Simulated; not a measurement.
# La2Ge2Re2, r2SCAN: a self-consistent calculation at fixed positions

Program: an electronic-structure code (development build), plane waves with its own PAW datasets. The cell is a known structure type with other elements put in, at an estimated volume. It was generated, and needn't be a real material.

## Input

Lengths are in Å, energies in eV and positions fractional. Keys for the starting density, mixing and convergence are left out.

```yaml
crystal:
  lattice:
    - [0.0, 4.39591, 0.0]
    - [4.39591, 0.0, 0.0]
    - [2.197955, 2.197955, -7.516439]
  atoms:
    - { symbol: La, position: [0.0, 0.0, 0.0] }
    - { symbol: La, position: [0.75, 0.25, 0.5] }
    - { symbol: Ge, position: [0.416, 0.416, 0.168] }
    - { symbol: Ge, position: [0.166, 0.666, 0.668] }
    - { symbol: Re, position: [0.5823, 0.5823, 0.8354] }
    - { symbol: Re, position: [0.3323, 0.8323, 0.3354] }
kpoints:
  mp_grid: { grid: [4, 4, 3], shift: [0.0, 0.0, 0.0] }
magnetization:
  spin_polarized: false
scf:
  occupations: { method: gaussian, width: 0.0284 }
  lower_state_search: "off"
hamiltonian:
  pseudopotentials: { kind: paw }
  xc: r2scan
basis:
  ecutwfc: 500
```

## Result

- Free energy: -42897.0509 eV per cell, -7149.5085 eV per atom (its zero depends on the PAW datasets)
- Energy extrapolated to zero smearing: -42897.0497 eV per cell
- Valence electrons: 80
- k-points at the start of the run: 17
- Spin: not polarised

Electrons near each atom are the smooth valence density's integral over a sphere (radii in Å: La 1.40, Ge 1.40, Re 1.40). The spheres may overlap, only waves up to 11 Å⁻¹ are summed, and the values aren't ionic charges.

| Atom | Electrons |
|---|---|
| La 1 | 8.17 |
| La 2 | 8.17 |
| Ge 3 | 13.27 |
| Ge 4 | 13.27 |
| Re 5 | 13.64 |
| Re 6 | 13.64 |

Long-wave Fourier components of the smooth valence density, as its integral over the cell times exp(-iG·r), in electrons:

| h k l | d, Å | Re | Im |
|---|---|---|---|
| 0 1 0 | 4.219 | -13.3 | 12.9 |
| 0 1 1 | 4.219 | -13.3 | -12.9 |
| 1 0 0 | 4.219 | -12.9 | -13.3 |
| 1 0 1 | 4.219 | -12.9 | 13.3 |
| 0 0 2 | 3.758 | -9.94 | -0.69 |
| 0 1 2 | 3.305 | 5.66 | -3.46 |
| 0 1 -1 | 3.305 | 5.66 | 3.46 |
| 1 0 2 | 3.305 | 3.46 | 5.66 |
| 1 0 -1 | 3.305 | 3.46 | -5.66 |
| 1 1 0 | 2.872 | 24.7 | 3.09 |
| 1 1 2 | 2.872 | 24.7 | -3.09 |
| 1 -1 1 | 2.872 | 24.7 | -3.09 |
| 1 -1 -1 | 2.872 | 24.7 | 3.09 |
| 0 1 3 | 2.482 | 14.9 | 16.5 |

This state isn't known to be the ground state.
